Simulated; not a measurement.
# Bi2O4ClYb, PBE: a self-consistent calculation at fixed positions

Program: an electronic-structure code (development build), plane waves with its own PAW datasets. The cell is a known structure type with other elements put in, then strained and with its atoms displaced. It was generated, and needn't be a real material.

## Input

Lengths are in Å, energies in eV and positions fractional. Keys for the starting density, mixing and convergence are left out.

```yaml
crystal:
  lattice:
    - [3.885008, 0.112053, 0.08407]
    - [0.112053, 3.866132, 0.00137]
    - [0.193516, 0.003154, 8.768652]
  atoms:
    - { symbol: Bi, position: [0.507966, 0.515461, 0.716872] }
    - { symbol: Bi, position: [0.496651, 0.511035, 0.282645] }
    - { symbol: O, position: [0.48986, 0.030873, 0.842937] }
    - { symbol: O, position: [0.996478, 0.464484, 0.829982] }
    - { symbol: O, position: [0.509122, 0.996273, 0.158033] }
    - { symbol: O, position: [0.007756, 0.525907, 0.133917] }
    - { symbol: Cl, position: [0.989828, 0.990264, 0.489272] }
    - { symbol: Yb, position: [0.985547, 0.027386, 0.007064] }
kpoints:
  mp_grid: { grid: [5, 5, 2], shift: [0.0, 0.5, 0.5] }
magnetization:
  spin_polarized: false
scf:
  occupations: { method: fermi_dirac }
  lower_state_search: "off"
hamiltonian:
  pseudopotentials: { kind: paw }
  xc: pbe
basis:
  ecutwfc: 420
```

## Result

- Free energy: -41941.3629 eV per cell, -5242.6704 eV per atom (its zero depends on the PAW datasets)
- Energy extrapolated to zero smearing: -41941.2311 eV per cell
- Valence electrons: 85
- k-points at the start of the run: 25
- Spin: not polarised

Electrons near each atom are the smooth valence density's integral over a sphere (radii in Å: Bi 1.40, O 0.95, Cl 1.28, Yb 1.40). The spheres may overlap, only waves up to 11 Å⁻¹ are summed, and the values aren't ionic charges.

| Atom | Electrons |
|---|---|
| Bi 1 | 12.79 |
| Bi 2 | 12.68 |
| O 3 | 5.67 |
| O 4 | 5.69 |
| O 5 | 5.71 |
| O 6 | 5.68 |
| Cl 7 | 6.20 |
| Yb 8 | 22.12 |

Long-wave Fourier components of the smooth valence density, as its integral over the cell times exp(-iG·r), in electrons:

| h k l | d, Å | Re | Im |
|---|---|---|---|
| 0 0 1 | 8.762 | 23.7 | -0.67 |
| 0 0 2 | 4.381 | -2.58 | -1.89 |
| 1 0 0 | 3.877 | 3.77 | 2.10 |
| 0 1 0 | 3.861 | 3.72 | -2.44 |
| 1 0 1 | 3.604 | 17.4 | 0.77 |
| 0 1 -1 | 3.535 | 14.9 | -2.35 |
| 0 1 1 | 3.532 | 19.0 | -5.84 |
| 1 0 -1 | 3.490 | 17.8 | 1.54 |
| 1 0 2 | 2.969 | 34.9 | -0.13 |
| 0 0 3 | 2.921 | 4.76 | -5.57 |
| 0 1 -2 | 2.898 | 29.8 | -2.70 |
| 0 1 2 | 2.895 | 34.3 | -3.16 |
| 1 0 -2 | 2.843 | 32.6 | 2.98 |
| 1 1 0 | 2.819 | 16.3 | -1.74 |

This state isn't known to be the ground state.
